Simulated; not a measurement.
# TeSc, a composed functional: a self-consistent calculation at fixed positions

Program: an electronic-structure code (development build), plane waves with its own PAW datasets. The cell is a known structure type with other elements put in, then strained and with its atoms displaced. It was generated, and needn't be a real material.

## Input

Lengths are in Å, energies in eV and positions fractional. Keys for the starting density, mixing and convergence are left out.

```yaml
crystal:
  lattice:
    - [-0.017778, 2.773281, 2.855831]
    - [2.832874, -0.001921, 2.839974]
    - [2.813298, 2.737848, 0.017655]
  atoms:
    - { symbol: Te, position: [0.462569, 0.565591, 0.370377] }
    - { symbol: Sc, position: [0.949954, 0.064344, 0.938527] }
kpoints:
  mp_grid: { grid: [6, 6, 6], shift: [0.5, 0.0, 0.5] }
magnetization:
  spin_polarized: false
scf:
  occupations: { method: methfessel_paxton, width: 0.0209 }
  lower_state_search: "off"
hamiltonian:
  pseudopotentials: { kind: paw }
  xc: { exchange: { pbe: 0.49, rpbe: 0.51 }, correlation: lda }
basis:
  ecutwfc: 420
```

## Result

- Free energy: -9205.1828 eV per cell, -4602.5914 eV per atom (its zero depends on the PAW datasets)
- Energy extrapolated to zero smearing: -9205.1828 eV per cell
- Valence electrons: 27
- k-points at the start of the run: 108
- Spin: not polarised

Electrons near each atom are the smooth valence density's integral over a sphere (radii in Å: Te 1.40, Sc 1.40). The spheres may overlap, only waves up to 11 Å⁻¹ are summed, and the values aren't ionic charges.

| Atom | Electrons |
|---|---|
| Te 1 | 14.52 |
| Sc 2 | 9.81 |

Long-wave Fourier components of the smooth valence density, as its integral over the cell times exp(-iG·r), in electrons:

| h k l | d, Å | Re | Im |
|---|---|---|---|
| 1 0 0 | 3.270 | -3.41 | -0.25 |
| 0 1 0 | 3.245 | -3.02 | 1.38 |
| 1 1 1 | 3.242 | -1.61 | -4.07 |
| 0 0 1 | 3.215 | -0.60 | -4.80 |
| 1 1 0 | 2.839 | 14.9 | -2.12 |
| 0 1 1 | 2.832 | 14.3 | 3.38 |
| 1 0 1 | 2.756 | 8.86 | 11.4 |
| 1 2 1 | 2.006 | 9.97 | 0.90 |
| 1 0 -1 | 2.004 | 9.16 | -3.59 |
| 2 1 1 | 1.990 | 7.15 | 6.89 |
| 1 -1 0 | 1.988 | 7.77 | 6.24 |
| 0 1 -1 | 1.966 | 4.80 | -8.36 |
| 1 1 2 | 1.962 | 3.80 | 8.31 |
| 2 1 0 | 1.714 | -1.56 | 0.45 |

This state isn't known to be the ground state.
